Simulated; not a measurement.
# Fe7Cl14, r2SCAN: a self-consistent calculation at fixed positions

Program: an electronic-structure code (development build), plane waves with its own PAW datasets. The cell is a slab in vacuum. It was generated, and needn't be a real material.

## Input

Lengths are in Å, energies in eV and positions fractional. Keys for the starting density, mixing and convergence are left out.

```yaml
crystal:
  lattice:
    - [6.110115, 0.0, 0.0]
    - [-1.071435, -3.437051, 0.0]
    - [0.0, 0.0, 37.27537694]
  atoms:
    - { symbol: Fe, position: [0.987995, 0.082923, 0.22803257] }
    - { symbol: Fe, position: [0.877479, 0.483655, 0.31171274] }
    - { symbol: Fe, position: [0.805046, 0.044528, 0.39002816] }
    - { symbol: Fe, position: [0.72037, 0.431592, 0.47710977] }
    - { symbol: Fe, position: [0.615405, 0.908473, 0.55682389] }
    - { symbol: Fe, position: [0.522968, 0.35037, 0.63478735] }
    - { symbol: Fe, position: [0.443601, 0.795419, 0.72675799] }
    - { symbol: Cl, position: [0.690669, 0.947294, 0.27923461] }
    - { symbol: Cl, position: [0.597274, 0.406615, 0.35891391] }
    - { symbol: Cl, position: [0.48433, 0.860552, 0.44362798] }
    - { symbol: Cl, position: [0.409892, 0.280795, 0.52589204] }
    - { symbol: Cl, position: [0.319518, 0.716852, 0.60681697] }
    - { symbol: Cl, position: [0.244269, 0.196978, 0.68945773] }
    - { symbol: Cl, position: [0.134873, 0.634485, 0.77196743] }
    - { symbol: Cl, position: [0.195342, 0.66056, 0.26116055] }
    - { symbol: Cl, position: [0.113641, 0.187341, 0.34590579] }
    - { symbol: Cl, position: [0.005435, 0.571485, 0.42529728] }
    - { symbol: Cl, position: [0.94097, 0.073121, 0.5146795] }
    - { symbol: Cl, position: [0.839052, 0.479604, 0.59168971] }
    - { symbol: Cl, position: [0.740532, 0.938252, 0.67589692] }
    - { symbol: Cl, position: [0.631801, 0.371247, 0.75662478] }
kpoints:
  mp_grid: { grid: [3, 5, 1], shift: [0.5, 0.5, 0.0] }
magnetization:
  spin_polarized: false
scf:
  occupations: { method: fermi_dirac }
  lower_state_search: "off"
hamiltonian:
  pseudopotentials: { kind: paw }
  xc: r2scan
efield:
  axis: 3
  dipole_correction: true
basis:
  ecutwfc: 500
```

## Result

- Free energy: -46573.1374 eV per cell, -2217.7684 eV per atom (its zero depends on the PAW datasets)
- Energy extrapolated to zero smearing: -46572.9139 eV per cell
- Valence electrons: 210
- k-points at the start of the run: 8
- Spin: not polarised

Electrons near each atom are the smooth valence density's integral over a sphere (radii in Å: Fe 1.40, Cl 1.28). The spheres may overlap, only waves up to 11 Å⁻¹ are summed, and the values aren't ionic charges.

| Atom | Electrons |
|---|---|
| Fe 1 | 15.00 |
| Fe 2 | 15.29 |
| Fe 3 | 15.24 |
| Fe 4 | 15.01 |
| Fe 5 | 15.20 |
| Fe 6 | 15.17 |
| Fe 7 | 15.17 |
| Cl 8 | 6.24 |
| Cl 9 | 6.24 |
| Cl 10 | 6.17 |
| Cl 11 | 6.22 |
| Cl 12 | 6.24 |
| Cl 13 | 6.16 |
| Cl 14 | 6.04 |
| Cl 15 | 6.19 |
| Cl 16 | 6.21 |
| Cl 17 | 6.21 |
| Cl 18 | 6.19 |
| Cl 19 | 6.20 |
| Cl 20 | 6.15 |
| Cl 21 | 6.14 |

Long-wave Fourier components of the smooth valence density, as the integral over the cell of the density times exp(-iG·r), in electrons:

| h k l | d, Å | Re | Im |
|---|---|---|---|
| 0 0 1 | 37.275 | -112 | -3.75 |
| 0 0 2 | 18.638 | -26.2 | -1.36 |
| 0 0 3 | 12.425 | 27.2 | 4.66 |
| 0 0 4 | 9.319 | 22.8 | -2.57 |
| 0 0 5 | 7.455 | -4.90 | 5.11 |
| 0 0 6 | 6.213 | -19.7 | -6.26 |
| 1 0 0 | 5.833 | -11.0 | 42.4 |
| 1 0 1 | 5.763 | 39.6 | -91.9 |
| 1 0 -1 | 5.763 | -2.58 | 17.5 |
| 1 0 2 | 5.567 | -33.0 | 53.4 |
| 1 0 -2 | 5.567 | 0.81 | -12.3 |
| 0 0 7 | 5.325 | -4.95 | -4.18 |
| 1 0 3 | 5.280 | -5.98 | 9.08 |
| 1 0 -3 | 5.280 | -4.02 | -9.77 |

This state isn't known to be the ground state. Spin polarisation was switched off, and a magnetic state may lie much lower.
